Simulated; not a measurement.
# Al4Cu2Mg2, a composed functional: a self-consistent calculation at fixed positions

Program: an electronic-structure code (development build), plane waves with its own PAW datasets. The cell is disordered. It was generated, and needn't be a real material.

## Input

Lengths are in Å, energies in eV and positions fractional. Keys for the starting density, mixing and convergence are left out.

```yaml
crystal:
  lattice:
    - [4.725283, 0.032539, 0.310788]
    - [0.418274, 5.780873, -0.180858]
    - [-0.64105, 0.532334, 5.02209]
  atoms:
    - { symbol: Al, position: [0.978924, 0.363835, 0.463237] }
    - { symbol: Al, position: [0.101208, 0.742633, 0.666393] }
    - { symbol: Al, position: [0.414115, 0.486297, 0.244218] }
    - { symbol: Al, position: [0.859494, 0.751469, 0.210193] }
    - { symbol: Cu, position: [0.622858, 0.593246, 0.793201] }
    - { symbol: Cu, position: [0.800877, 0.183339, 0.03582] }
    - { symbol: Mg, position: [0.63885, 0.02897, 0.557873] }
    - { symbol: Mg, position: [0.334257, 0.941253, 0.095178] }
kpoints:
  mp_grid: { grid: [4, 3, 4], shift: [0.5, 0.5, 0.0] }
magnetization:
  spin_polarized: false
scf:
  occupations: { method: fermi_dirac }
  lower_state_search: "off"
hamiltonian:
  pseudopotentials: { kind: paw }
  xc: { exchange: r2scan, correlation: pbesol }
basis:
  ecutwfc: 500
```

## Result

- Free energy: -19295.7858 eV per cell, -2411.9732 eV per atom (its zero depends on the PAW datasets)
- Energy extrapolated to zero smearing: -19295.7251 eV per cell
- Valence electrons: 70
- k-points at the start of the run: 24
- Spin: not polarised

Electrons near each atom are the smooth valence density's integral over a sphere (radii in Å: Al 1.40, Cu 1.40, Mg 1.40). The spheres may overlap, only waves up to 11 Å⁻¹ are summed, and the values aren't ionic charges.

| Atom | Electrons |
|---|---|
| Al 1 | 2.19 |
| Al 2 | 2.19 |
| Al 3 | 2.08 |
| Al 4 | 2.35 |
| Cu 5 | 18.56 |
| Cu 6 | 18.49 |
| Mg 7 | 9.07 |
| Mg 8 | 9.12 |

Long-wave Fourier components of the smooth valence density, as the integral over the cell of the density times exp(-iG·r), in electrons:

| h k l | d, Å | Re | Im |
|---|---|---|---|
| 0 1 0 | 5.768 | 6.14 | -2.41 |
| 0 0 1 | 5.069 | 18.4 | 8.62 |
| 1 0 0 | 4.712 | -14.0 | 26.8 |
| 0 1 1 | 3.946 | -7.55 | -22.3 |
| 1 1 0 | 3.803 | 14.2 | -13.6 |
| 0 1 -1 | 3.683 | 12.0 | 6.75 |
| 1 0 -1 | 3.570 | 14.2 | 17.7 |
| 1 -1 0 | 3.512 | -7.74 | 7.53 |
| 1 0 1 | 3.344 | -9.94 | -4.05 |
| 1 1 -1 | 3.053 | 9.34 | -13.3 |
| 1 1 1 | 3.032 | 25.6 | -14.3 |
| 1 -1 -1 | 3.018 | -6.60 | -15.6 |
| 0 2 0 | 2.884 | 7.07 | -21.1 |
| 1 -1 1 | 2.771 | -4.61 | 17.0 |

This state isn't known to be the ground state.
